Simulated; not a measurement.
# Tm3Te3, PBE: a self-consistent calculation at fixed positions

Program: an electronic-structure code (development build), plane waves with its own PAW datasets. The cell is a slab in vacuum. It was generated, and needn't be a real material.

## Input

Lengths are in Å, energies in eV and positions fractional. Keys for the starting density, mixing and convergence are left out.

```yaml
crystal:
  lattice:
    - [4.511158, 0.0, 0.0]
    - [2.310515, -3.97132, 0.0]
    - [0.0, 0.0, 20.3191]
  atoms:
    - { symbol: Tm, position: [0.608948, 0.559868, 0.04783] }
    - { symbol: Tm, position: [0.859627, 0.894494, 0.226011] }
    - { symbol: Tm, position: [0.219964, 0.277795, 0.405585] }
    - { symbol: Te, position: [0.241446, 0.249486, 0.141882] }
    - { symbol: Te, position: [0.620685, 0.58096, 0.308318] }
    - { symbol: Te, position: [0.940153, 0.888743, 0.502004] }
kpoints:
  mp_grid: { grid: [5, 5, 1], shift: [0.5, 0.5, 0.0] }
magnetization:
  spin_polarized: false
scf:
  occupations: { method: fermi_dirac }
  lower_state_search: "off"
hamiltonian:
  pseudopotentials: { kind: paw }
  xc: pbe
basis:
  ecutwfc: 420
```

## Result

- Free energy: -59680.0840 eV per cell, -9946.6807 eV per atom (its zero depends on the PAW datasets)
- Energy extrapolated to zero smearing: -59679.4890 eV per cell
- Valence electrons: 117
- k-points at the start of the run: 13
- Spin: not polarised

Electrons near each atom are the smooth valence density's integral over a sphere (radii in Å: Tm 1.40, Te 1.40). The spheres may overlap, only waves up to 11 Å⁻¹ are summed, and the values aren't ionic charges.

| Atom | Electrons |
|---|---|
| Tm 1 | 20.76 |
| Tm 2 | 20.90 |
| Tm 3 | 20.71 |
| Te 4 | 14.25 |
| Te 5 | 14.27 |
| Te 6 | 14.02 |

Long-wave Fourier components of the smooth valence density, as the integral over the cell of the density times exp(-iG·r), in electrons:

| h k l | d, Å | Re | Im |
|---|---|---|---|
| 0 0 1 | 20.319 | -5.34 | -68.7 |
| 0 0 2 | 10.160 | 6.04 | -3.75 |
| 0 0 3 | 6.773 | -6.22 | -17.4 |
| 0 0 4 | 5.080 | 11.6 | -1.84 |
| 0 0 5 | 4.064 | 5.49 | -19.7 |
| 0 1 0 | 3.971 | -6.89 | 1.50 |
| 1 1 0 | 3.946 | -11.4 | 0.53 |
| 1 0 0 | 3.899 | 3.87 | 8.25 |
| 0 1 1 | 3.898 | -17.0 | 8.06 |
| 0 1 -1 | 3.898 | -15.5 | 3.73 |
| 1 1 1 | 3.873 | 11.4 | -5.74 |
| 1 1 -1 | 3.873 | 7.22 | -31.1 |
| 1 0 1 | 3.829 | -15.7 | 11.5 |
| 1 0 -1 | 3.829 | -27.0 | 14.7 |

This state isn't known to be the ground state. Spin polarisation was switched off, and a magnetic state may lie much lower.
